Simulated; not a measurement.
# Pb2Ag2Br2O2, LDA with spin-orbit coupling: a self-consistent calculation at fixed positions

Program: an electronic-structure code (development build), plane waves with its own PAW datasets. The cell is strained, with displaced atoms. It was generated, and needn't be a real material.

## Input

Lengths are in Å, energies in eV and positions fractional. Keys for the starting density, mixing and convergence are left out.

```yaml
crystal:
  lattice:
    - [3.882, 0.012114, 0.027347]
    - [0.012114, 3.980371, -0.058235]
    - [0.076045, -0.161935, 10.883496]
  atoms:
    - { symbol: Pb, position: [0.207703, 0.250677, 0.890321] }
    - { symbol: Pb, position: [0.758837, 0.703573, 0.099283] }
    - { symbol: Ag, position: [0.238525, 0.26504, 0.334111] }
    - { symbol: Ag, position: [0.735051, 0.702205, 0.659909] }
    - { symbol: Br, position: [0.246657, 0.284631, 0.590739] }
    - { symbol: Br, position: [0.742376, 0.724481, 0.409345] }
    - { symbol: O, position: [0.730634, 0.299842, 0.993976] }
    - { symbol: O, position: [0.227558, 0.712834, 0.994825] }
kpoints:
  mp_grid: { grid: [5, 5, 2], shift: [0.5, 0.5, 0.5] }
magnetization:
  noncollinear: true
  spin_orbit: true
scf:
  occupations: { method: fermi_dirac }
hamiltonian:
  pseudopotentials: { kind: paw_fr }
  xc: lda
basis:
  ecutwfc: 420
```

## Result

- Free energy: -44695.4497 eV per cell, -5586.9312 eV per atom (its zero depends on the PAW datasets)
- Energy extrapolated to zero smearing: -44695.4489 eV per cell
- Valence electrons: 92
- k-points at the start of the run: 25
- Spin: spinor wavefunctions, with every site's spin moment under 0.01 μB

Electrons near each atom are the smooth valence density's integral over a sphere (radii in Å: Pb 1.40, Ag 1.40, Br 1.40, O 0.95). The spheres may overlap, only waves up to 11 Å⁻¹ are summed, and the values aren't ionic charges.

| Atom | Electrons |
|---|---|
| Pb 1 | 12.14 |
| Pb 2 | 12.32 |
| Ag 3 | 17.86 |
| Ag 4 | 17.93 |
| Br 5 | 6.11 |
| Br 6 | 6.07 |
| O 7 | 5.73 |
| O 8 | 5.67 |

Long-wave Fourier components of the smooth valence density, as its integral over the cell times exp(-iG·r), in electrons:

| h k l | d, Å | Re | Im |
|---|---|---|---|
| 0 0 1 | 10.879 | 2.55 | 0.74 |
| 0 0 2 | 5.440 | 6.04 | 0.58 |
| 0 1 0 | 3.979 | -12.8 | -0.81 |
| 1 0 0 | 3.882 | 2.59 | 0.30 |
| 0 1 -1 | 3.773 | 8.23 | 1.15 |
| 0 1 1 | 3.702 | -9.33 | -1.16 |
| 1 0 1 | 3.672 | -6.72 | -0.49 |
| 1 0 -1 | 3.640 | 11.8 | 0.82 |
| 0 0 3 | 3.626 | 32.2 | 1.96 |
| 0 1 -2 | 3.258 | -34.2 | -2.47 |
| 1 0 2 | 3.181 | 33.2 | 5.33 |
| 0 1 2 | 3.167 | 30.7 | 6.61 |
| 1 0 -2 | 3.139 | -31.7 | -1.43 |
| 1 1 0 | 2.788 | -33.0 | -7.01 |

This state isn't known to be the ground state.
